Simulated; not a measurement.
# Nd2P4Ni4, PBE: a self-consistent calculation at fixed positions

Program: an electronic-structure code (development build), plane waves with its own PAW datasets. The cell is disordered. It was generated, and needn't be a real material.

## Input

Lengths are in Å, energies in eV and positions fractional. Keys for the starting density, mixing and convergence are left out.

```yaml
crystal:
  lattice:
    - [5.537481, -0.367072, 0.556401]
    - [0.043795, 5.596629, -0.475588]
    - [-0.327, -1.063607, 4.986848]
  atoms:
    - { symbol: Nd, position: [0.88662, 0.949148, 0.914474] }
    - { symbol: Nd, position: [0.410385, 0.188875, 0.787601] }
    - { symbol: P, position: [0.524322, 0.126683, 0.263853] }
    - { symbol: P, position: [0.505363, 0.673954, 0.985895] }
    - { symbol: P, position: [0.155634, 0.704413, 0.148983] }
    - { symbol: P, position: [0.232939, 0.72585, 0.561083] }
    - { symbol: Ni, position: [0.140431, 0.359864, 0.266862] }
    - { symbol: Ni, position: [0.923887, 0.426066, 0.848464] }
    - { symbol: Ni, position: [0.023611, 0.043925, 0.443331] }
    - { symbol: Ni, position: [0.666118, 0.794164, 0.400345] }
kpoints:
  mp_grid: { grid: [3, 4, 4], shift: [0.5, 0.5, 0.5] }
magnetization:
  spin_polarized: false
scf:
  occupations: { method: fermi_dirac }
  lower_state_search: "off"
hamiltonian:
  pseudopotentials: { kind: paw }
  xc: pbe
basis:
  ecutwfc: 420
```

## Result

- Free energy: -41041.5871 eV per cell, -4104.1587 eV per atom (its zero depends on the PAW datasets)
- Energy extrapolated to zero smearing: -41041.1174 eV per cell
- Valence electrons: 120
- k-points at the start of the run: 24
- Spin: not polarised

Electrons near each atom are the smooth valence density's integral over a sphere (radii in Å: Nd 1.40, P 1.39, Ni 1.38). The spheres may overlap, only waves up to 11 Å⁻¹ are summed, and the values aren't ionic charges.

| Atom | Electrons |
|---|---|
| Nd 1 | 12.01 |
| Nd 2 | 11.88 |
| P 3 | 4.70 |
| P 4 | 5.07 |
| P 5 | 5.59 |
| P 6 | 5.03 |
| Ni 7 | 18.06 |
| Ni 8 | 17.65 |
| Ni 9 | 18.13 |
| Ni 10 | 17.81 |

Long-wave Fourier components of the smooth valence density, as its integral over the cell times exp(-iG·r), in electrons:

| h k l | d, Å | Re | Im |
|---|---|---|---|
| 1 0 0 | 5.563 | 27.2 | 1.93 |
| 0 1 0 | 5.367 | 8.72 | -7.58 |
| 0 0 1 | 4.887 | -7.32 | -7.28 |
| 0 1 -1 | 4.279 | -24.4 | -5.63 |
| 1 -1 0 | 3.973 | 16.7 | 22.4 |
| 1 1 0 | 3.760 | -23.3 | -7.32 |
| 1 0 1 | 3.727 | -8.03 | -0.07 |
| 1 0 -1 | 3.619 | 9.90 | 3.23 |
| 1 -1 1 | 3.512 | 3.28 | -27.0 |
| 1 1 -1 | 3.283 | -3.58 | -1.51 |
| 0 1 1 | 3.185 | -11.5 | -11.6 |
| 2 0 0 | 2.781 | 15.4 | -8.56 |
| 1 -1 -1 | 2.780 | -43.2 | 8.35 |
| 1 1 1 | 2.748 | -1.48 | 13.1 |

This state isn't known to be the ground state.
